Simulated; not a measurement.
# Hf8O15, PBE: a self-consistent calculation at fixed positions

Program: an electronic-structure code (development build), plane waves with its own PAW datasets. The cell is a crystal's, with a point defect. It was generated, and needn't be a real material.

## Input

Lengths are in Å, energies in eV and positions fractional. Keys for the starting density, mixing and convergence are left out.

```yaml
crystal:
  lattice:
    - [0.0, 5.04700054, 5.04700054]
    - [5.04700054, 0.0, 5.04700054]
    - [5.04700054, 5.04700054, 0.0]
  atoms:
    - { symbol: Hf, position: [0.0, 0.0, 0.0], spin: 0.25 }
    - { symbol: Hf, position: [0.0, 0.0, 0.5], spin: 0.25 }
    - { symbol: Hf, position: [0.0, 0.5, 0.0], spin: 0.25 }
    - { symbol: Hf, position: [0.0, 0.5, 0.5] }
    - { symbol: Hf, position: [0.5, 0.0, 0.0], spin: 0.25 }
    - { symbol: Hf, position: [0.5, 0.0, 0.5] }
    - { symbol: Hf, position: [0.5, 0.5, 0.0] }
    - { symbol: Hf, position: [0.5, 0.5, 0.5] }
    - { symbol: O, position: [0.125, 0.125, 0.125] }
    - { symbol: O, position: [0.125, 0.125, 0.625] }
    - { symbol: O, position: [0.125, 0.625, 0.125] }
    - { symbol: O, position: [0.125, 0.625, 0.625] }
    - { symbol: O, position: [0.625, 0.125, 0.125] }
    - { symbol: O, position: [0.625, 0.125, 0.625] }
    - { symbol: O, position: [0.625, 0.625, 0.125] }
    - { symbol: O, position: [0.625, 0.625, 0.625] }
    - { symbol: O, position: [0.375, 0.375, 0.375] }
    - { symbol: O, position: [0.375, 0.375, 0.875] }
    - { symbol: O, position: [0.375, 0.875, 0.375] }
    - { symbol: O, position: [0.375, 0.875, 0.875] }
    - { symbol: O, position: [0.875, 0.375, 0.375] }
    - { symbol: O, position: [0.875, 0.375, 0.875] }
    - { symbol: O, position: [0.875, 0.875, 0.375] }
kpoints:
  mp_grid: { grid: [3, 3, 3], shift: [0.0, 0.0, 0.0] }
magnetization:
  spin_polarized: true
scf:
  occupations: { method: fermi_dirac, width: 0.0193 }
hamiltonian:
  pseudopotentials: { kind: paw }
  xc: pbe
basis:
  ecutwfc: 420
total_charge: 1
```

## Result

- Free energy: -134338.5140 eV per cell, -5840.8050 eV per atom (its zero depends on the PAW datasets)
- Energy extrapolated to zero smearing: -134338.5140 eV per cell
- Valence electrons: 297
- k-points at the start of the run: 4
- Spin: collinear

Electrons near each atom are the smooth valence density's integral over a sphere (radii in Å: Hf 1.40, O 0.95). The spheres may overlap, only waves up to 11 Å⁻¹ are summed, and the values aren't ionic charges. The spin moments are the program's own, from other spheres that don't overlap.

| Atom | Electrons | Spin moment, μB |
|---|---|---|
| Hf 1 | 24.08 | -0.03 |
| Hf 2 | 24.08 | -0.03 |
| Hf 3 | 24.08 | -0.03 |
| Hf 4 | 24.15 | 0.00 |
| Hf 5 | 24.08 | -0.03 |
| Hf 6 | 24.15 | 0.00 |
| Hf 7 | 24.15 | 0.00 |
| Hf 8 | 24.15 | 0.00 |
| O 9 | 5.79 | -0.05 |
| O 10 | 5.81 | -0.02 |
| O 11 | 5.81 | -0.02 |
| O 12 | 5.81 | -0.02 |
| O 13 | 5.81 | -0.02 |
| O 14 | 5.81 | -0.02 |
| O 15 | 5.81 | -0.02 |
| O 16 | 5.82 | 0.00 |
| O 17 | 5.82 | -0.01 |
| O 18 | 5.82 | 0.00 |
| O 19 | 5.82 | 0.00 |
| O 20 | 5.82 | 0.00 |
| O 21 | 5.82 | 0.00 |
| O 22 | 5.82 | 0.00 |
| O 23 | 5.82 | 0.00 |

Long-wave Fourier components of the smooth valence density, as its integral over the cell times exp(-iG·r), in electrons:

| h k l | d, Å | Re | Im |
|---|---|---|---|
| 0 0 1 | 5.828 | -4.01 | -3.96 |
| 0 1 0 | 5.828 | -4.01 | -3.96 |
| 1 0 0 | 5.828 | -4.01 | -3.96 |
| 1 1 1 | 5.828 | 4.01 | -3.96 |
| 0 1 1 | 5.047 | 0.00 | -5.54 |
| 1 0 1 | 5.047 | 0.00 | -5.54 |
| 1 1 0 | 5.047 | 0.00 | -5.54 |
| 0 1 -1 | 3.569 | -4.97 | 0.00 |
| 1 0 -1 | 3.569 | -4.97 | 0.00 |
| 1 1 2 | 3.569 | 4.97 | 0.00 |
| 1 2 1 | 3.569 | 4.97 | 0.00 |
| 1 -1 0 | 3.569 | -4.97 | 0.00 |
| 2 1 1 | 3.569 | 4.97 | 0.00 |
| 0 1 2 | 3.043 | 3.24 | -3.21 |

This state isn't known to be the ground state.
